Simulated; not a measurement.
# Be2K2F8PbO, a composed functional: a self-consistent calculation at fixed positions

Program: an electronic-structure code (development build), plane waves with its own PAW datasets. The cell is a crystal's, with a point defect. It was generated, and needn't be a real material.

## Input

Lengths are in Å, energies in eV and positions fractional. Keys for the starting density, mixing and convergence are left out.

```yaml
crystal:
  lattice:
    - [5.505911, 0.010346, -0.0092]
    - [-2.743996, 4.679916, 0.061159]
    - [-2.761494, 1.63833, 6.94706]
  atoms:
    - { symbol: Be, position: [0.405597, 0.581069, 0.240574] }
    - { symbol: Be, position: [0.596735, 0.368684, 0.790382] }
    - { symbol: K, position: [0.18748, 0.79048, 0.613527] }
    - { symbol: K, position: [0.802535, 0.215314, 0.37202] }
    - { symbol: F, position: [0.316548, 0.640176, 0.979032] }
    - { symbol: F, position: [0.617936, 0.294774, 0.018072] }
    - { symbol: Pb, position: [0.991368, 0.004857, 0.008927] }
    - { symbol: F, position: [0.248565, 0.747694, 0.296534] }
    - { symbol: F, position: [0.288068, 0.219995, 0.294955] }
    - { symbol: F, position: [0.723028, 0.675166, 0.303895] }
    - { symbol: F, position: [0.701075, 0.284199, 0.693262] }
    - { symbol: F, position: [0.240053, 0.248907, 0.706832] }
    - { symbol: F, position: [0.740465, 0.727443, 0.709625] }
    - { symbol: O, position: [0.002779, 0.428536, 0.975052] }
kpoints:
  mp_grid: { grid: [4, 4, 3], shift: [0.5, 0.5, 0.5] }
magnetization:
  spin_polarized: false
scf:
  occupations: { method: fermi_dirac }
  lower_state_search: "off"
hamiltonian:
  pseudopotentials: { kind: paw }
  xc: { exchange: slater, correlation: lda }
basis:
  ecutwfc: 420
```

## Result

- Free energy: -21685.4753 eV per cell, -1548.9625 eV per atom (its zero depends on the PAW datasets)
- Energy extrapolated to zero smearing: -21685.4753 eV per cell
- Valence electrons: 98
- k-points at the start of the run: 24
- Spin: not polarised

Electrons near each atom are the smooth valence density's integral over a sphere (radii in Å: Be 1.31, K 1.40, F 0.96, Pb 1.40, O 0.95). The spheres may overlap, only waves up to 11 Å⁻¹ are summed, and the values aren't ionic charges.

| Atom | Electrons |
|---|---|
| Be 1 | 4.08 |
| Be 2 | 5.82 |
| K 3 | 7.87 |
| K 4 | 7.86 |
| F 5 | 6.69 |
| F 6 | 6.70 |
| Pb 7 | 11.84 |
| F 8 | 6.68 |
| F 9 | 6.71 |
| F 10 | 6.75 |
| F 11 | 6.80 |
| F 12 | 6.69 |
| F 13 | 6.71 |
| O 14 | 5.55 |

Long-wave Fourier components of the smooth valence density, as its integral over the cell times exp(-iG·r), in electrons:

| h k l | d, Å | Re | Im |
|---|---|---|---|
| 0 0 1 | 6.922 | 7.99 | -0.03 |
| 1 0 0 | 4.644 | 6.97 | -0.86 |
| 1 -1 -1 | 4.635 | 0.73 | 4.98 |
| 0 1 0 | 4.546 | -2.72 | -4.69 |
| 0 1 1 | 4.309 | 1.05 | -5.76 |
| 1 0 -1 | 4.308 | 8.83 | -2.18 |
| 1 -1 0 | 4.287 | 2.09 | -5.51 |
| 1 -1 -2 | 3.526 | -2.99 | 9.81 |
| 1 0 1 | 3.523 | 1.72 | 0.11 |
| 0 0 2 | 3.461 | -5.67 | 1.18 |
| 0 1 -1 | 3.437 | -4.44 | -1.91 |
| 0 1 2 | 3.145 | 4.26 | -4.83 |
| 1 0 -2 | 3.114 | 11.6 | -1.06 |
| 1 -1 1 | 3.100 | 4.85 | 5.92 |

This state isn't known to be the ground state.
